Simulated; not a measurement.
# Rh3NiY2, a composed functional: a self-consistent calculation at fixed positions

Program: an electronic-structure code (development build), plane waves with its own PAW datasets. The cell is a crystal's, with a point defect. It was generated, and needn't be a real material.

## Input

Lengths are in Å, energies in eV and positions fractional. Keys for the starting density, mixing and convergence are left out.

```yaml
crystal:
  lattice:
    - [-0.020256, 3.799294, 3.765681]
    - [3.746595, -0.013634, 3.759058]
    - [3.759522, 3.805597, -0.02656]
  atoms:
    - { symbol: Rh, position: [0.643166, 0.644409, 0.55769] }
    - { symbol: Rh, position: [0.102174, 0.660606, 0.70523] }
    - { symbol: Ni, position: [0.523353, 0.655283, 0.20587] }
    - { symbol: Rh, position: [0.506759, 0.176006, 0.615478] }
    - { symbol: "Y", position: [0.955542, 0.992314, 0.048862] }
    - { symbol: "Y", position: [0.248088, 0.264494, 0.21382] }
kpoints:
  mp_grid: { grid: [4, 4, 4], shift: [0.5, 0.0, 0.0] }
magnetization:
  spin_polarized: false
scf:
  occupations: { method: fermi_dirac }
  lower_state_search: "off"
hamiltonian:
  pseudopotentials: { kind: paw }
  xc: { exchange: rpw86, correlation: pbe }
basis:
  ecutwfc: 420
```

## Result

- Free energy: -32983.2641 eV per cell, -5497.2107 eV per atom (its zero depends on the PAW datasets)
- Energy extrapolated to zero smearing: -32983.1746 eV per cell
- Valence electrons: 91
- k-points at the start of the run: 32
- Spin: not polarised

Electrons near each atom are the smooth valence density's integral over a sphere (radii in Å: Rh 1.40, Ni 1.38, Y 1.40). The spheres may overlap, only waves up to 11 Å⁻¹ are summed, and the values aren't ionic charges.

| Atom | Electrons |
|---|---|
| Rh 1 | 16.42 |
| Rh 2 | 16.39 |
| Ni 3 | 17.89 |
| Rh 4 | 16.36 |
| Y 5 | 9.05 |
| Y 6 | 9.06 |

Long-wave Fourier components of the smooth valence density, as its integral over the cell times exp(-iG·r), in electrons:

| h k l | d, Å | Re | Im |
|---|---|---|---|
| 0 0 1 | 4.385 | -13.6 | 2.33 |
| 1 0 0 | 4.376 | -19.3 | -0.04 |
| 0 1 0 | 4.365 | -11.5 | 16.0 |
| 1 1 1 | 4.344 | -15.0 | -7.32 |
| 1 0 1 | 3.809 | 15.7 | 4.12 |
| 1 1 0 | 3.776 | -1.02 | 0.97 |
| 0 1 1 | 3.763 | 8.05 | -0.31 |
| 0 1 -1 | 2.689 | 4.90 | -2.55 |
| 1 -1 0 | 2.680 | 13.5 | -0.89 |
| 1 0 -1 | 2.677 | 11.0 | -14.9 |
| 2 1 1 | 2.675 | 4.48 | 21.6 |
| 1 1 2 | 2.674 | 2.52 | -1.85 |
| 1 2 1 | 2.654 | 8.86 | -11.7 |
| 1 0 2 | 2.297 | 4.30 | 23.4 |

This state isn't known to be the ground state.
